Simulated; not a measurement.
# Mg2Ru2Sm2, PBE: a self-consistent calculation at fixed positions

Program: an electronic-structure code (development build), plane waves with its own PAW datasets. The cell is a known structure type with other elements put in, then strained and with its atoms displaced. It was generated, and needn't be a real material.

## Input

Lengths are in Å, energies in eV and positions fractional. Keys for the starting density, mixing and convergence are left out.

```yaml
crystal:
  lattice:
    - [4.235451, -0.001114, -0.00435]
    - [-0.001114, 4.174594, -0.05522]
    - [-0.006953, -0.088263, 6.766327]
  atoms:
    - { symbol: Mg, position: [0.211142, 0.249876, 0.170958] }
    - { symbol: Mg, position: [0.778887, 0.754018, 0.849842] }
    - { symbol: Ru, position: [0.727091, 0.249831, 0.998114] }
    - { symbol: Ru, position: [0.22426, 0.784864, 0.023521] }
    - { symbol: Sm, position: [0.261108, 0.250916, 0.661308] }
    - { symbol: Sm, position: [0.754776, 0.771948, 0.328916] }
kpoints:
  mp_grid: { grid: [4, 4, 3], shift: [0.5, 0.5, 0.5] }
magnetization:
  spin_polarized: true
scf:
  occupations: { method: methfessel_paxton, width: 0.0238 }
hamiltonian:
  pseudopotentials: { kind: paw }
  xc: pbe
basis:
  ecutwfc: 420
```

## Result

- Free energy: -32090.6511 eV per cell, -5348.4419 eV per atom (its zero depends on the PAW datasets)
- Energy extrapolated to zero smearing: -32090.6513 eV per cell
- Valence electrons: 84
- k-points at the start of the run: 24
- Spin: collinear
- Total spin moment of the cell: about 12.0 μB

Electrons near each atom are the smooth valence density's integral over a sphere (radii in Å: Mg 1.40, Ru 1.40, Sm 1.40). The spheres may overlap, only waves up to 11 Å⁻¹ are summed, and the values aren't ionic charges. The spin moments are the program's own, from other spheres that don't overlap.

| Atom | Electrons | Spin moment, μB |
|---|---|---|
| Mg 1 | 10.05 | 0.00 |
| Mg 2 | 10.00 | 0.00 |
| Ru 3 | 15.43 | -0.23 |
| Ru 4 | 15.49 | -0.24 |
| Sm 5 | 13.80 | 5.70 |
| Sm 6 | 13.88 | 5.58 |

Long-wave Fourier components of the smooth valence density, as its integral over the cell times exp(-iG·r), in electrons:

| h k l | d, Å | Re | Im |
|---|---|---|---|
| 0 0 1 | 6.765 | 24.7 | -3.04 |
| 1 0 0 | 4.235 | 3.27 | 0.18 |
| 0 1 0 | 4.173 | 4.41 | -0.39 |
| 0 1 -1 | 3.594 | -4.41 | 2.55 |
| 1 0 -1 | 3.593 | -0.99 | 3.23 |
| 1 0 1 | 3.587 | 5.27 | -0.11 |
| 0 1 1 | 3.511 | 8.02 | -0.44 |
| 0 0 2 | 3.382 | 4.93 | -2.63 |
| 1 -1 0 | 2.974 | 12.6 | -4.01 |
| 1 1 0 | 2.972 | -11.8 | 2.67 |
| 1 1 -1 | 2.741 | 20.4 | 0.52 |
| 1 -1 1 | 2.740 | -14.7 | -4.00 |
| 1 -1 -1 | 2.705 | -20.4 | -4.99 |
| 1 1 1 | 2.701 | 16.0 | -0.75 |

This state isn't known to be the ground state. An open f shell has many self-consistent states, and a run often ends in a higher one.
